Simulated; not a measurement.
# H2O4In2, PBE: a self-consistent calculation at fixed positions

Program: an electronic-structure code (development build), plane waves with its own PAW datasets. The cell is strained, with displaced atoms. It was generated, and needn't be a real material.

## Input

Lengths are in Å, energies in eV and positions fractional. Keys for the starting density, mixing and convergence are left out.

```yaml
crystal:
  lattice:
    - [5.075227, 0.084792, 0.046811]
    - [0.073508, 4.552987, -0.007665]
    - [0.029101, -0.005497, 3.270715]
  atoms:
    - { symbol: H, position: [0.5211, 0.212745, 0.000219] }
    - { symbol: H, position: [0.020917, 0.785594, 0.505073] }
    - { symbol: O, position: [0.636466, 0.017573, 0.010075] }
    - { symbol: O, position: [0.137823, 0.982881, 0.499884] }
    - { symbol: O, position: [0.361008, 0.478177, 0.004428] }
    - { symbol: O, position: [0.862926, 0.527967, 0.49532] }
    - { symbol: In, position: [0.001253, 0.266793, 0.006784] }
    - { symbol: In, position: [0.496056, 0.7369, 0.50166] }
kpoints:
  mp_grid: { grid: [4, 4, 6], shift: [0.5, 0.5, 0.0] }
magnetization:
  spin_polarized: false
scf:
  occupations: { method: fermi_dirac, width: 0.0922 }
  lower_state_search: "off"
hamiltonian:
  pseudopotentials: { kind: paw }
  xc: pbe
basis:
  ecutwfc: 420
```

## Result

- Free energy: -13497.8048 eV per cell, -1687.2256 eV per atom (its zero depends on the PAW datasets)
- Energy extrapolated to zero smearing: -13497.8048 eV per cell
- Valence electrons: 52
- k-points at the start of the run: 48
- Spin: not polarised

Electrons near each atom are the smooth valence density's integral over a sphere (radii in Å: H 0.66, O 0.95, In 1.40). The spheres may overlap, only waves up to 11 Å⁻¹ are summed, and the values aren't ionic charges.

| Atom | Electrons |
|---|---|
| H 1 | 0.95 |
| H 2 | 0.86 |
| O 3 | 5.85 |
| O 4 | 5.85 |
| O 5 | 5.76 |
| O 6 | 5.77 |
| In 7 | 11.74 |
| In 8 | 11.79 |

Long-wave Fourier components of the smooth valence density, as the integral over the cell of the density times exp(-iG·r), in electrons:

| h k l | d, Å | Re | Im |
|---|---|---|---|
| 1 0 0 | 5.073 | 0.00 | -0.40 |
| 0 1 0 | 4.551 | -1.52 | 0.22 |
| 1 1 0 | 3.444 | -0.30 | -13.8 |
| 1 -1 0 | 3.333 | -0.21 | 13.6 |
| 0 0 1 | 3.270 | 0.00 | -0.82 |
| 1 0 1 | 2.772 | 2.18 | -0.02 |
| 1 0 -1 | 2.726 | 1.72 | 0.35 |
| 0 1 -1 | 2.661 | 0.21 | -16.6 |
| 0 1 1 | 2.651 | -0.57 | -16.5 |
| 2 0 0 | 2.536 | 11.2 | 0.00 |
| 1 1 1 | 2.383 | -1.45 | 11.5 |
| 1 1 -1 | 2.360 | -1.46 | 11.0 |
| 1 -1 1 | 2.352 | -0.94 | 11.5 |
| 1 -1 -1 | 2.317 | -1.58 | 10.9 |

This state isn't known to be the ground state.
